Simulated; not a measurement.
# O4F4In4, PBE: a self-consistent calculation at fixed positions

Program: an electronic-structure code (development build), plane waves with its own PAW datasets. The cell is a slab in vacuum. It was generated, and needn't be a real material.

## Input

Lengths are in Å, energies in eV and positions fractional. Keys for the starting density, mixing and convergence are left out.

```yaml
crystal:
  lattice:
    - [6.418138, 0.0, 0.0]
    - [-0.187571, -8.558987, 0.0]
    - [0.0, 0.0, 12.997545]
  atoms:
    - { symbol: O, position: [0.808927, 0.558727, 0.200317] }
    - { symbol: O, position: [0.130464, 0.068127, 0.08979] }
    - { symbol: O, position: [0.606053, 0.816036, 0.096276] }
    - { symbol: O, position: [0.282366, 0.321087, 0.189292] }
    - { symbol: F, position: [0.030242, 0.440786, 0.032101] }
    - { symbol: F, position: [0.705874, 0.208029, 0.134372] }
    - { symbol: F, position: [0.550758, 0.40502, 0.024541] }
    - { symbol: F, position: [0.215706, 0.688647, 0.137684] }
    - { symbol: In, position: [0.260258, 0.262624, 0.024856] }
    - { symbol: In, position: [0.302845, 0.843192, 0.043757] }
    - { symbol: In, position: [0.75815, 0.591496, 0.038012] }
    - { symbol: In, position: [0.790079, 0.994567, 0.027359] }
kpoints:
  mp_grid: { grid: [3, 2, 1], shift: [0.5, 0.5, 0.0] }
magnetization:
  spin_polarized: false
scf:
  occupations: { method: fermi_dirac }
  lower_state_search: "off"
hamiltonian:
  pseudopotentials: { kind: paw }
  xc: pbe
basis:
  ecutwfc: 420
```

## Result

- Free energy: -27880.5481 eV per cell, -2323.3790 eV per atom (its zero depends on the PAW datasets)
- Energy extrapolated to zero smearing: -27880.3251 eV per cell
- Valence electrons: 104
- k-points at the start of the run: 3
- Spin: not polarised

Electrons near each atom are the smooth valence density's integral over a sphere (radii in Å: O 0.95, F 0.96, In 1.40). The spheres may overlap, only waves up to 11 Å⁻¹ are summed, and the values aren't ionic charges.

| Atom | Electrons |
|---|---|
| O 1 | 5.24 |
| O 2 | 5.48 |
| O 3 | 5.55 |
| O 4 | 5.22 |
| F 5 | 6.66 |
| F 6 | 6.54 |
| F 7 | 6.67 |
| F 8 | 6.69 |
| In 9 | 11.42 |
| In 10 | 11.66 |
| In 11 | 11.35 |
| In 12 | 11.27 |

Long-wave Fourier components of the smooth valence density, as its integral over the cell times exp(-iG·r), in electrons:

| h k l | d, Å | Re | Im |
|---|---|---|---|
| 0 0 1 | 12.998 | 85.0 | -41.6 |
| 0 1 0 | 8.559 | -5.72 | -2.05 |
| 0 1 1 | 7.148 | -1.34 | 3.77 |
| 0 1 -1 | 7.148 | -1.18 | -6.00 |
| 0 0 2 | 6.499 | 46.5 | -53.9 |
| 1 0 0 | 6.417 | -0.81 | 0.23 |
| 1 0 1 | 5.754 | -1.68 | 0.23 |
| 1 0 -1 | 5.754 | -0.63 | 0.21 |
| 1 -1 0 | 5.189 | 5.47 | -2.96 |
| 0 1 2 | 5.176 | 6.53 | 0.39 |
| 0 1 -2 | 5.176 | 2.48 | -0.79 |
| 1 1 0 | 5.081 | -7.86 | -5.76 |
| 1 -1 1 | 4.819 | 3.12 | 0.56 |
| 1 -1 -1 | 4.819 | 7.90 | -2.10 |

This state isn't known to be the ground state.
